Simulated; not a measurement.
# Dy3In3Ag3, PBE: a self-consistent calculation at fixed positions

Program: an electronic-structure code (development build), plane waves with its own PAW datasets. The cell is a known structure type with other elements put in, at an estimated volume. It was generated, and needn't be a real material.

## Input

Lengths are in Å, energies in eV and positions fractional. Keys for the starting density, mixing and convergence are left out.

```yaml
crystal:
  lattice:
    - [3.83131386, 6.63602902, 0.0]
    - [-3.83131386, 6.63602902, 0.0]
    - [0.0, 0.0, 3.89013436]
  atoms:
    - { symbol: Dy, position: [0.585, 0.415, 0.5], spin: 5.0 }
    - { symbol: Dy, position: [0.415, 0.0, 0.5], spin: 5.0 }
    - { symbol: Dy, position: [0.0, 0.585, 0.5], spin: 5.0 }
    - { symbol: In, position: [0.245, 0.755, 0.0] }
    - { symbol: In, position: [0.755, 0.0, 0.0] }
    - { symbol: In, position: [0.0, 0.245, 0.0] }
    - { symbol: Ag, position: [0.0, 0.0, 0.5] }
    - { symbol: Ag, position: [0.3333, 0.3334, 0.0] }
    - { symbol: Ag, position: [0.6667, 0.6666, 0.0] }
kpoints:
  mp_grid: { grid: [3, 3, 5], shift: [0.0, 0.0, 0.5] }
magnetization:
  spin_polarized: true
scf:
  occupations: { method: fermi_dirac }
hamiltonian:
  pseudopotentials: { kind: paw }
  xc: pbe
basis:
  ecutwfc: 420
```

## Result

- Free energy: -71384.7379 eV per cell, -7931.6375 eV per atom (its zero depends on the PAW datasets)
- Energy extrapolated to zero smearing: -71384.4594 eV per cell
- Valence electrons: 156
- k-points at the start of the run: 23 (the crystal's symmetry wasn't imposed)
- Spin: collinear
- Total spin moment of the cell: about 14.3 μB

Electrons near each atom are the smooth valence density's integral over a sphere (radii in Å: Dy 1.40, In 1.40, Ag 1.40). The spheres may overlap, only waves up to 11 Å⁻¹ are summed, and the values aren't ionic charges. The spin moments are the program's own, from other spheres that don't overlap.

| Atom | Electrons | Spin moment, μB |
|---|---|---|
| Dy 1 | 17.80 | 4.65 |
| Dy 2 | 17.80 | 4.65 |
| Dy 3 | 17.80 | 4.65 |
| In 4 | 11.62 | 0.00 |
| In 5 | 11.62 | 0.00 |
| In 6 | 11.62 | 0.00 |
| Ag 7 | 18.38 | 0.00 |
| Ag 8 | 18.23 | 0.01 |
| Ag 9 | 18.23 | 0.01 |

Long-wave Fourier components of the smooth valence density, as its integral over the cell times exp(-iG·r), in electrons:

| h k l | d, Å | Re | Im |
|---|---|---|---|
| 0 1 0 | 6.636 | -0.72 | 0.00 |
| 1 0 0 | 6.636 | -0.70 | 0.00 |
| 1 1 0 | 6.636 | -0.70 | 0.00 |
| 0 0 1 | 3.890 | -1.88 | 0.00 |
| 1 -1 0 | 3.831 | 17.2 | -10.0 |
| 1 2 0 | 3.831 | 17.2 | -10.0 |
| 2 1 0 | 3.831 | 17.2 | 10.0 |
| 0 1 1 | 3.356 | -8.65 | 0.00 |
| 0 1 -1 | 3.356 | -8.65 | 0.00 |
| 1 0 1 | 3.356 | -8.63 | 0.00 |
| 1 0 -1 | 3.356 | -8.64 | 0.00 |
| 1 1 1 | 3.356 | -8.64 | 0.00 |
| 1 1 -1 | 3.356 | -8.63 | 0.00 |
| 0 2 0 | 3.318 | 18.1 | 0.00 |

This state isn't known to be the ground state. An open f shell has many self-consistent states, and a run often ends in a higher one.
